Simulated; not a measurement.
# RbYO2, a composed functional: a self-consistent calculation at fixed positions

Program: an electronic-structure code (development build), plane waves with its own PAW datasets. The cell is a known structure type with other elements put in, then strained and with its atoms displaced. It was generated, and needn't be a real material.

## Input

Lengths are in Å, energies in eV and positions fractional. Keys for the starting density, mixing and convergence are left out.

```yaml
crystal:
  lattice:
    - [3.329182, 0.00292, 0.018078]
    - [-1.662062, 2.888309, -0.031797]
    - [0.032255, -1.975846, 6.287323]
  atoms:
    - { symbol: Rb, position: [0.012694, 0.001961, 0.002477] }
    - { symbol: "Y", position: [0.518534, 0.002578, 0.49185] }
    - { symbol: O, position: [0.222425, 0.469994, 0.66177] }
    - { symbol: O, position: [0.769716, 0.541801, 0.33578] }
kpoints:
  mp_grid: { grid: [6, 7, 3], shift: [0.0, 0.5, 0.0] }
magnetization:
  spin_polarized: false
scf:
  occupations: { method: fermi_dirac }
  lower_state_search: "off"
hamiltonian:
  pseudopotentials: { kind: paw }
  xc: { exchange: { b88: 0.47, rpbe: 0.53 }, correlation: lyp }
basis:
  ecutwfc: 420
```

## Result

- Free energy: -8278.2901 eV per cell, -2069.5725 eV per atom (its zero depends on the PAW datasets)
- Energy extrapolated to zero smearing: -8278.2901 eV per cell
- Valence electrons: 32
- k-points at the start of the run: 64
- Spin: not polarised

Electrons near each atom are the smooth valence density's integral over a sphere (radii in Å: Rb 1.40, Y 1.40, O 0.95). The spheres may overlap, only waves up to 11 Å⁻¹ are summed, and the values aren't ionic charges.

| Atom | Electrons |
|---|---|
| Rb 1 | 7.57 |
| Y 2 | 9.46 |
| O 3 | 5.78 |
| O 4 | 5.82 |

Long-wave Fourier components of the smooth valence density, as the integral over the cell of the density times exp(-iG·r), in electrons:

| h k l | d, Å | Re | Im |
|---|---|---|---|
| 0 0 1 | 6.271 | -7.74 | -0.59 |
| 0 0 2 | 3.136 | 5.53 | 0.37 |
| 0 1 -1 | 2.863 | 1.75 | 0.22 |
| 1 0 0 | 2.854 | 0.24 | 0.31 |
| 1 -1 0 | 2.842 | -0.41 | 0.28 |
| 1 -1 1 | 2.769 | 0.77 | -1.09 |
| 1 0 -1 | 2.759 | 0.42 | -1.18 |
| 0 1 0 | 2.750 | 0.03 | 0.19 |
| 0 1 -2 | 2.479 | 12.5 | -0.70 |
| 1 0 1 | 2.462 | 13.4 | -0.36 |
| 1 -1 -1 | 2.439 | 13.5 | -0.42 |
| 1 -1 2 | 2.308 | 5.11 | 0.21 |
| 1 0 -2 | 2.289 | 4.88 | 0.73 |
| 0 1 1 | 2.275 | 3.94 | -0.35 |

This state isn't known to be the ground state.
